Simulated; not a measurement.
# IrHo, PBE: a self-consistent calculation at fixed positions

Program: an electronic-structure code (development build), plane waves with its own PAW datasets. The cell is a known structure type with other elements put in, at an estimated volume. It was generated, and needn't be a real material.

## Input

Lengths are in Å, energies in eV and positions fractional. Keys for the starting density, mixing and convergence are left out.

```yaml
crystal:
  lattice:
    - [3.585901, 0.0, 0.0]
    - [0.0, 3.585901, 0.0]
    - [0.0, 0.0, 3.585901]
  atoms:
    - { symbol: Ir, position: [0.0, 0.0, 0.0] }
    - { symbol: Ho, position: [0.5, 0.5, 0.5] }
kpoints:
  mp_grid: { grid: [5, 5, 5], shift: [0.0, 0.0, 0.0] }
magnetization:
  spin_polarized: false
scf:
  occupations: { method: fermi_dirac }
  lower_state_search: "off"
hamiltonian:
  pseudopotentials: { kind: paw }
  xc: pbe
basis:
  ecutwfc: 420
```

## Result

- Free energy: -23253.1058 eV per cell, -11626.5529 eV per atom (its zero depends on the PAW datasets)
- Energy extrapolated to zero smearing: -23252.7493 eV per cell
- Valence electrons: 38
- k-points at the start of the run: 10
- Spin: not polarised

Electrons near each atom are the smooth valence density's integral over a sphere (radii in Å: Ir 1.40, Ho 1.40). The spheres may overlap, only waves up to 11 Å⁻¹ are summed, and the values aren't ionic charges.

| Atom | Electrons |
|---|---|
| Ir 1 | 15.73 |
| Ho 2 | 18.90 |

Long-wave Fourier components of the smooth valence density, as its integral over the cell times exp(-iG·r), in electrons:

| h k l | d, Å | Re | Im |
|---|---|---|---|
| 0 0 1 | 3.586 | -3.47 | 0.00 |
| 0 1 0 | 3.586 | -3.47 | 0.00 |
| 1 0 0 | 3.586 | -3.47 | 0.00 |
| 0 1 1 | 2.536 | 20.1 | 0.00 |
| 0 1 -1 | 2.536 | 20.1 | 0.00 |
| 1 0 1 | 2.536 | 20.1 | 0.00 |
| 1 0 -1 | 2.536 | 20.1 | 0.00 |
| 1 1 0 | 2.536 | 20.1 | 0.00 |
| 1 -1 0 | 2.536 | 20.1 | 0.00 |
| 1 1 1 | 2.070 | -3.80 | 0.00 |
| 1 1 -1 | 2.070 | -3.80 | 0.00 |
| 1 -1 1 | 2.070 | -3.80 | 0.00 |
| 1 -1 -1 | 2.070 | -3.80 | 0.00 |
| 0 0 2 | 1.793 | 12.7 | 0.00 |

This state isn't known to be the ground state.
